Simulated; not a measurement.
# Tl2Cl6MnW, r2SCAN: a self-consistent calculation at fixed positions

Program: an electronic-structure code (development build), plane waves with its own PAW datasets. The cell is a slab in vacuum. It was generated, and needn't be a real material.

## Input

Lengths are in Å, energies in eV and positions fractional. Keys for the starting density, mixing and convergence are left out.

```yaml
crystal:
  lattice:
    - [6.742566, 0.0, 0.0]
    - [-0.138648, -9.521116, 0.0]
    - [0.0, 0.0, 18.77075641]
  atoms:
    - { symbol: Tl, position: [0.870128, 0.6174, 0.54448561] }
    - { symbol: Tl, position: [0.885727, 0.132195, 0.54534804] }
    - { symbol: Cl, position: [0.374613, 0.627085, 0.54716796] }
    - { symbol: Cl, position: [0.635486, 0.379584, 0.45283205] }
    - { symbol: Cl, position: [0.373622, 0.11663, 0.54548019] }
    - { symbol: Cl, position: [0.617897, 0.882413, 0.4565878] }
    - { symbol: Cl, position: [0.123125, 0.875003, 0.45661407] }
    - { symbol: Cl, position: [0.121825, 0.378834, 0.45715735] }
    - { symbol: Mn, position: [0.380857, 0.380209, 0.5462692] }
    - { symbol: W, position: [0.38757, 0.870639, 0.54647554] }
kpoints:
  mp_grid: { grid: [3, 2, 1], shift: [0.5, 0.0, 0.0] }
magnetization:
  spin_polarized: false
scf:
  occupations: { method: fermi_dirac }
  lower_state_search: "off"
hamiltonian:
  pseudopotentials: { kind: paw }
  xc: r2scan
efield:
  axis: 3
  dipole_correction: true
  amplitude: -0.14
basis:
  ecutwfc: 500
```

## Result

- Free energy: -43720.1705 eV per cell, -4372.0171 eV per atom (its zero depends on the PAW datasets)
- Energy extrapolated to zero smearing: -43720.0224 eV per cell
- Valence electrons: 97
- k-points at the start of the run: 4
- Spin: not polarised

Electrons near each atom are the smooth valence density's integral over a sphere (radii in Å: Tl 1.40, Cl 1.28, Mn 1.40, W 1.40). The spheres may overlap, only waves up to 11 Å⁻¹ are summed, and the values aren't ionic charges.

| Atom | Electrons |
|---|---|
| Tl 1 | 11.08 |
| Tl 2 | 11.08 |
| Cl 3 | 6.33 |
| Cl 4 | 6.15 |
| Cl 5 | 6.29 |
| Cl 6 | 6.25 |
| Cl 7 | 6.18 |
| Cl 8 | 6.16 |
| Mn 9 | 14.12 |
| W 10 | 12.39 |

Long-wave Fourier components of the smooth valence density, as its integral over the cell times exp(-iG·r), in electrons:

| h k l | d, Å | Re | Im |
|---|---|---|---|
| 0 0 1 | 18.771 | -91.4 | 11.5 |
| 0 1 0 | 9.521 | -2.15 | -0.93 |
| 0 0 2 | 9.385 | 76.1 | -20.9 |
| 0 1 1 | 8.491 | 2.17 | 0.55 |
| 0 1 -1 | 8.491 | 2.00 | 1.33 |
| 1 0 0 | 6.742 | -11.7 | -10.4 |
| 0 1 2 | 6.684 | -2.21 | -0.04 |
| 0 1 -2 | 6.684 | -1.55 | -1.82 |
| 1 0 1 | 6.345 | 14.2 | 6.24 |
| 1 0 -1 | 6.345 | 7.68 | 13.3 |
| 0 0 3 | 6.257 | -54.5 | 26.9 |
| 1 -1 0 | 5.540 | 0.73 | 1.08 |
| 1 0 2 | 5.476 | -14.8 | -1.72 |
| 1 0 -2 | 5.476 | -2.93 | -14.5 |

This state isn't known to be the ground state.
